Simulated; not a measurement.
# Na2Cr2S4, PBE: a self-consistent calculation at fixed positions

Program: an electronic-structure code (development build), plane waves with its own PAW datasets. The cell matches entry 9012108 of the Crystallography Open Database, at 1.043 times its volume per atom.

## Input

Lengths are in Å, energies in eV and positions fractional. Keys for the starting density, mixing and convergence are left out.

```yaml
crystal:
  lattice:
    - [0.0, 2.0823615, 13.09387028]
    - [-1.80337382, -1.04118075, 13.09387028]
    - [1.80337382, -1.04118075, 13.09387028]
  atoms:
    - { symbol: Na, position: [0.25, 0.25, 0.25] }
    - { symbol: Na, position: [0.75, 0.75, 0.75] }
    - { symbol: Cr, position: [0.0, 0.0, 0.0], spin: 3, spin_axis: [1.0, 0.0, 0.0] }
    - { symbol: Cr, position: [0.5, 0.5, 0.5], spin: 3, spin_axis: [-0.5, 0.86602, 0.0] }
    - { symbol: S, position: [0.13335, 0.13335, 0.13335] }
    - { symbol: S, position: [0.63335, 0.63335, 0.63335] }
    - { symbol: S, position: [0.36665, 0.36665, 0.36665] }
    - { symbol: S, position: [0.86665, 0.86665, 0.86665] }
kpoints:
  mp_grid: { grid: [6, 6, 6], shift: [0.5, 0.5, 0.5] }
magnetization:
  noncollinear: true
  spin_orbit: false
scf:
  occupations: { method: fermi_dirac }
hamiltonian:
  pseudopotentials: { kind: paw }
  xc: pbe
basis:
  ecutwfc: 420
```

## Result

- Free energy: -13344.2171 eV per cell, -1668.0271 eV per atom (its zero depends on the PAW datasets)
- Energy extrapolated to zero smearing: -13344.2166 eV per cell
- Valence electrons: 70
- k-points at the start of the run: 28
- Spin: spinor wavefunctions
- Total spin moment of the cell: about (0.0, 0.0, 0.0) μB

Electrons near each atom are the smooth valence density's integral over a sphere (radii in Å: Na 1.40, Cr 1.40, S 1.32). The spheres may overlap, only waves up to 11 Å⁻¹ are summed, and the values aren't ionic charges. The spin moments are the program's own, under a smooth weight round each atom that overlaps its neighbours', so an atom can show some of a neighbour's spin and they needn't add up to the total.

| Atom | Electrons | Spin moment (x, y, z), μB |
|---|---|---|
| Na 1 | 8.29 | 0.00, 0.00, 0.00 |
| Na 2 | 8.29 | 0.00, 0.00, 0.00 |
| Cr 3 | 13.25 | 2.34, -1.32, 0.00 |
| Cr 4 | 13.25 | -2.31, 1.36, 0.00 |
| S 5 | 5.40 | 0.00, 0.00, 0.00 |
| S 6 | 5.40 | 0.00, 0.00, 0.00 |
| S 7 | 5.40 | 0.00, 0.00, 0.00 |
| S 8 | 5.40 | 0.00, 0.00, 0.00 |

Long-wave Fourier components of the smooth valence density, as its integral over the cell times exp(-iG·r), in electrons:

| h k l | d, Å | Re | Im |
|---|---|---|---|
| 2 2 2 | 6.547 | 15.2 | 0.00 |
| 4 4 4 | 3.273 | 23.5 | 0.00 |
| 1 1 0 | 3.085 | 4.39 | 0.00 |
| 1 0 1 | 3.085 | 4.39 | 0.00 |
| 0 1 1 | 3.085 | 4.39 | 0.00 |
| 1 2 1 | 2.977 | 21.5 | 0.00 |
| 1 1 2 | 2.977 | 21.5 | 0.00 |
| 2 1 1 | 2.977 | 21.5 | 0.00 |
| 3 3 2 | 2.635 | 37.0 | 0.00 |
| 3 2 3 | 2.635 | 37.0 | 0.00 |
| 2 3 3 | 2.635 | 37.0 | 0.00 |
| 3 4 3 | 2.445 | 0.59 | 0.00 |
| 4 3 3 | 2.445 | 0.59 | 0.00 |
| 3 3 4 | 2.445 | 0.59 | 0.00 |

This state isn't known to be the ground state.
